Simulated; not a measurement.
# Nd3GaN, PBE0: a self-consistent calculation at fixed positions

Program: an electronic-structure code (development build), plane waves with its own PAW datasets. The cell matches entry 1523788 of the Crystallography Open Database, at 1.026 times its volume per atom.

## Input

Lengths are in Å, energies in eV and positions fractional. Keys for the starting density, mixing and convergence are left out.

```yaml
crystal:
  lattice:
    - [5.106824, 0.0, 0.0]
    - [0.0, 5.106824, 0.0]
    - [0.0, 0.0, 5.106824]
  atoms:
    - { symbol: Nd, position: [0.0, 0.5, 0.5], spin: 3.0 }
    - { symbol: Nd, position: [0.5, 0.0, 0.5], spin: -3.0 }
    - { symbol: Nd, position: [0.5, 0.5, 0.0], spin: 3.0 }
    - { symbol: Ga, position: [0.5, 0.5, 0.5] }
    - { symbol: "N", position: [0.0, 0.0, 0.0] }
kpoints:
  mp_grid: { grid: [2, 2, 2], shift: [0, 0, 0] }
magnetization:
  spin_polarized: true
scf:
  occupations: { method: fermi_dirac, width: 0.1102 }
hamiltonian:
  pseudopotentials: { kind: paw }
  xc: pbe0
basis:
  ecutwfc: 420
```

## Result

The hybrid ran on the mesh above. Its free energy and density were then corrected to a 4×4×4 mesh, by adding the change that a PBE run showed between the two meshes.

- Free energy: -26158.6212 eV per cell, -5231.7242 eV per atom (its zero depends on the PAW datasets)
- Valence electrons: 60
- Spin: collinear
- Total spin moment of the cell: about 3.3 μB

Electrons near each atom are the smooth valence density's integral over a sphere (radii in Å: Nd 1.40, Ga 1.40, N 1.02). The spheres may overlap, only waves up to 11 Å⁻¹ are summed, and the values aren't ionic charges. The spin moments are the program's own, from other spheres that don't overlap.

| Atom | Electrons | Spin moment, μB |
|---|---|---|
| Nd 1 | 11.64 | 3.05 |
| Nd 2 | 11.67 | -2.97 |
| Nd 3 | 11.64 | 3.03 |
| Ga 4 | 13.12 | 0.04 |
| N 5 | 4.25 | -0.23 |

Long-wave Fourier components of the smooth valence density, as its integral over the cell times exp(-iG·r), in electrons:

| h k l | d, Å | Re | Im |
|---|---|---|---|
| 0 0 1 | 5.107 | -17.3 | 0.00 |
| 0 1 0 | 5.107 | -17.3 | 0.00 |
| 1 0 0 | 5.107 | -17.3 | 0.00 |
| 0 1 1 | 3.611 | 6.32 | 0.00 |
| 0 1 -1 | 3.611 | 6.30 | 0.00 |
| 1 0 1 | 3.611 | 6.32 | 0.00 |
| 1 0 -1 | 3.611 | 6.32 | 0.00 |
| 1 1 0 | 3.611 | 6.28 | 0.00 |
| 1 -1 0 | 3.611 | 6.35 | 0.00 |
| 1 1 1 | 2.948 | 13.4 | 0.00 |
| 1 1 -1 | 2.948 | 13.4 | 0.00 |
| 1 -1 1 | 2.948 | 13.4 | 0.00 |
| 1 -1 -1 | 2.948 | 13.4 | 0.00 |
| 0 0 2 | 2.553 | 26.3 | 0.00 |

This state isn't known to be the ground state. A hybrid can settle in a wrong state on a partly filled d or f shell, so these values are doubtful.
